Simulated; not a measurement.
# NBiCa3, r2SCAN0: a self-consistent calculation at fixed positions

Program: an electronic-structure code (development build), plane waves with its own PAW datasets. The cell is strained, with displaced atoms. It was generated, and needn't be a real material.

## Input

Lengths are in Å, energies in eV and positions fractional. Keys for the starting density, mixing and convergence are left out.

```yaml
crystal:
  lattice:
    - [4.758829, -0.060637, -0.037721]
    - [-0.060637, 4.740869, 0.037512]
    - [-0.037721, 0.037512, 4.736737]
  atoms:
    - { symbol: "N", position: [0.496176, 0.498797, 0.510231] }
    - { symbol: Bi, position: [0.003113, 0.993508, 0.996905] }
    - { symbol: Ca, position: [0.995348, 0.502536, 0.502005] }
    - { symbol: Ca, position: [0.494136, 0.000932, 0.507648] }
    - { symbol: Ca, position: [0.493439, 0.49731, 0.991894] }
kpoints:
  mp_grid: { grid: [2, 2, 2], shift: [0, 0, 0] }
magnetization:
  spin_polarized: false
scf:
  occupations: { method: fermi_dirac }
hamiltonian:
  pseudopotentials: { kind: paw }
  xc: r2scan0
basis:
  ecutwfc: 500
```

## Result

The hybrid ran on the mesh above. Its free energy and density were then corrected to a 4×4×4 mesh, by adding the change that an r2SCAN run showed between the two meshes.

- Free energy: -18263.5108 eV per cell, -3652.7022 eV per atom (its zero depends on the PAW datasets)
- Valence electrons: 50
- k-points at the start of the run: 8
- Spin: not polarised

Electrons near each atom are the smooth valence density's integral over a sphere (radii in Å: N 1.02, Bi 1.40, Ca 1.40). The spheres may overlap, only waves up to 11 Å⁻¹ are summed, and the values aren't ionic charges.

| Atom | Electrons |
|---|---|
| N 1 | 4.89 |
| Bi 2 | 13.13 |
| Ca 3 | 8.58 |
| Ca 4 | 8.58 |
| Ca 5 | 8.60 |

Long-wave Fourier components of the smooth valence density, as the integral over the cell of the density times exp(-iG·r), in electrons:

| h k l | d, Å | Re | Im |
|---|---|---|---|
| 1 0 0 | 4.757 | -0.69 | -0.71 |
| 0 1 0 | 4.739 | -0.71 | 0.38 |
| 0 0 1 | 4.736 | -0.70 | 1.37 |
| 1 -1 0 | 3.401 | 6.95 | -0.87 |
| 1 0 -1 | 3.383 | 6.86 | 0.33 |
| 0 1 1 | 3.376 | 6.89 | 0.05 |
| 1 0 1 | 3.330 | 6.79 | -0.89 |
| 0 1 -1 | 3.324 | 6.75 | 0.40 |
| 1 1 0 | 3.316 | 6.72 | 0.40 |
| 1 -1 -1 | 2.792 | 19.7 | -0.20 |
| 1 -1 1 | 2.734 | 19.3 | 0.40 |
| 1 1 1 | 2.716 | 19.1 | 0.87 |
| 1 1 -1 | 2.716 | 19.2 | 0.28 |
| 2 0 0 | 2.379 | 22.0 | 0.87 |

This state isn't known to be the ground state.
